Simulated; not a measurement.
# Al4Th2, a composed functional: a self-consistent calculation at fixed positions

Program: an electronic-structure code (development build), plane waves with its own PAW datasets. The cell is strained, with displaced atoms. It was generated, and needn't be a real material.

## Input

Lengths are in Å, energies in eV and positions fractional. Keys for the starting density, mixing and convergence are left out.

```yaml
crystal:
  lattice:
    - [4.409739, -0.027064, -0.009585]
    - [-2.228308, 3.870035, -0.015787]
    - [-0.018182, -0.045079, 8.457624]
  atoms:
    - { symbol: Al, position: [0.336866, 0.691611, 0.250893] }
    - { symbol: Al, position: [0.357482, 0.658942, 0.744008] }
    - { symbol: Al, position: [0.676485, 0.341171, 0.245876] }
    - { symbol: Al, position: [0.650149, 0.338513, 0.754359] }
    - { symbol: Th, position: [0.993083, 0.010664, 0.996679] }
    - { symbol: Th, position: [0.983046, 0.99605, 0.506618] }
kpoints:
  mp_grid: { grid: [5, 5, 2], shift: [0.0, 0.5, 0.0] }
magnetization:
  spin_polarized: false
scf:
  occupations: { method: fermi_dirac, width: 0.0319 }
  lower_state_search: "off"
hamiltonian:
  pseudopotentials: { kind: paw }
  xc: { exchange: r2scan, correlation: pbe }
basis:
  ecutwfc: 500
```

## Result

- Free energy: -28649.2459 eV per cell, -4774.8743 eV per atom (its zero depends on the PAW datasets)
- Energy extrapolated to zero smearing: -28649.2413 eV per cell
- Valence electrons: 36
- k-points at the start of the run: 26
- Spin: not polarised

Electrons near each atom are the smooth valence density's integral over a sphere (radii in Å: Al 1.40, Th 1.40). The spheres may overlap, only waves up to 11 Å⁻¹ are summed, and the values aren't ionic charges.

| Atom | Electrons |
|---|---|
| Al 1 | 2.21 |
| Al 2 | 2.27 |
| Al 3 | 2.21 |
| Al 4 | 2.26 |
| Th 5 | 8.42 |
| Th 6 | 8.42 |

Long-wave Fourier components of the smooth valence density, as the integral over the cell of the density times exp(-iG·r), in electrons:

| h k l | d, Å | Re | Im |
|---|---|---|---|
| 0 0 1 | 8.457 | 0.03 | 0.65 |
| 0 0 2 | 4.229 | 7.48 | -0.36 |
| 0 1 0 | 3.856 | 9.05 | -0.14 |
| 1 -1 0 | 3.848 | 9.22 | 1.05 |
| 1 0 0 | 3.808 | 8.65 | 0.94 |
| 0 1 -1 | 3.523 | -0.12 | -0.68 |
| 1 -1 1 | 3.505 | -0.14 | 0.83 |
| 1 -1 -1 | 3.501 | 0.10 | -0.70 |
| 0 1 1 | 3.494 | 0.09 | -0.40 |
| 1 0 -1 | 3.484 | 0.05 | -0.31 |
| 1 0 1 | 3.460 | 0.01 | -0.17 |
| 0 1 -2 | 2.865 | 7.35 | -0.06 |
| 1 -1 2 | 2.848 | 7.18 | 0.51 |
| 1 -1 -2 | 2.844 | 7.07 | 0.75 |

This state isn't known to be the ground state.
